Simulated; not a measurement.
# RuPu, HSE06: a self-consistent calculation at fixed positions

Program: an electronic-structure code (development build), plane waves with its own PAW datasets. The cell matches entry 1522325 of the Crystallography Open Database, at 1.014 times its volume per atom.

## Input

Lengths are in Å, energies in eV and positions fractional. Keys for the starting density, mixing and convergence are left out.

```yaml
crystal:
  lattice:
    - [3.37851536, 0.0, 0.0]
    - [0.0, 3.37851536, 0.0]
    - [0.0, 0.0, 3.37851536]
  atoms:
    - { symbol: Ru, position: [0.5, 0.5, 0.5], spin: 2.0 }
    - { symbol: Pu, position: [0.0, 0.0, 0.0], spin: -5.0 }
kpoints:
  mp_grid: { grid: [5, 5, 5], shift: [0, 0, 0] }
magnetization:
  spin_polarized: true
scf:
  occupations: { method: gaussian, width: 0.1163 }
hamiltonian:
  pseudopotentials: { kind: paw }
  xc: hse06
basis:
  ecutwfc: 420
```

## Result

- Free energy: -20950.7564 eV per cell, -10475.3782 eV per atom (its zero depends on the PAW datasets)
- Energy extrapolated to zero smearing: -20950.7497 eV per cell
- Valence electrons: 32
- k-points at the start of the run: 10
- Spin: collinear
- Total spin moment of the cell: about -4.6 μB

Electrons near each atom are the smooth valence density's integral over a sphere (radii in Å: Ru 1.40, Pu 1.40). The spheres may overlap, only waves up to 11 Å⁻¹ are summed, and the values aren't ionic charges. The spin moments are the program's own, from other spheres that don't overlap.

| Atom | Electrons | Spin moment, μB |
|---|---|---|
| Ru 1 | 15.26 | 0.79 |
| Pu 2 | 13.44 | -4.79 |

Long-wave Fourier components of the smooth valence density, as the integral over the cell of the density times exp(-iG·r), in electrons:

| h k l | d, Å | Re | Im |
|---|---|---|---|
| 0 0 1 | 3.378 | -2.16 | 0.00 |
| 0 1 0 | 3.378 | -2.16 | 0.00 |
| 1 0 0 | 3.378 | -2.14 | 0.00 |
| 0 1 1 | 2.389 | 12.6 | 0.00 |
| 0 1 -1 | 2.389 | 12.6 | 0.00 |
| 1 0 1 | 2.389 | 12.7 | 0.00 |
| 1 0 -1 | 2.389 | 12.7 | 0.00 |
| 1 1 0 | 2.389 | 12.7 | 0.00 |
| 1 -1 0 | 2.389 | 12.7 | 0.00 |
| 1 1 1 | 1.951 | -2.25 | 0.00 |
| 1 1 -1 | 1.951 | -2.25 | 0.00 |
| 1 -1 1 | 1.951 | -2.25 | 0.00 |
| 1 -1 -1 | 1.951 | -2.25 | 0.00 |
| 0 0 2 | 1.689 | 6.11 | 0.00 |

A later search on this cell and these settings reached a state 2.1 meV per atom lower, so the state above isn't the ground state. An open f shell has many self-consistent states, and a run often ends in a higher one.
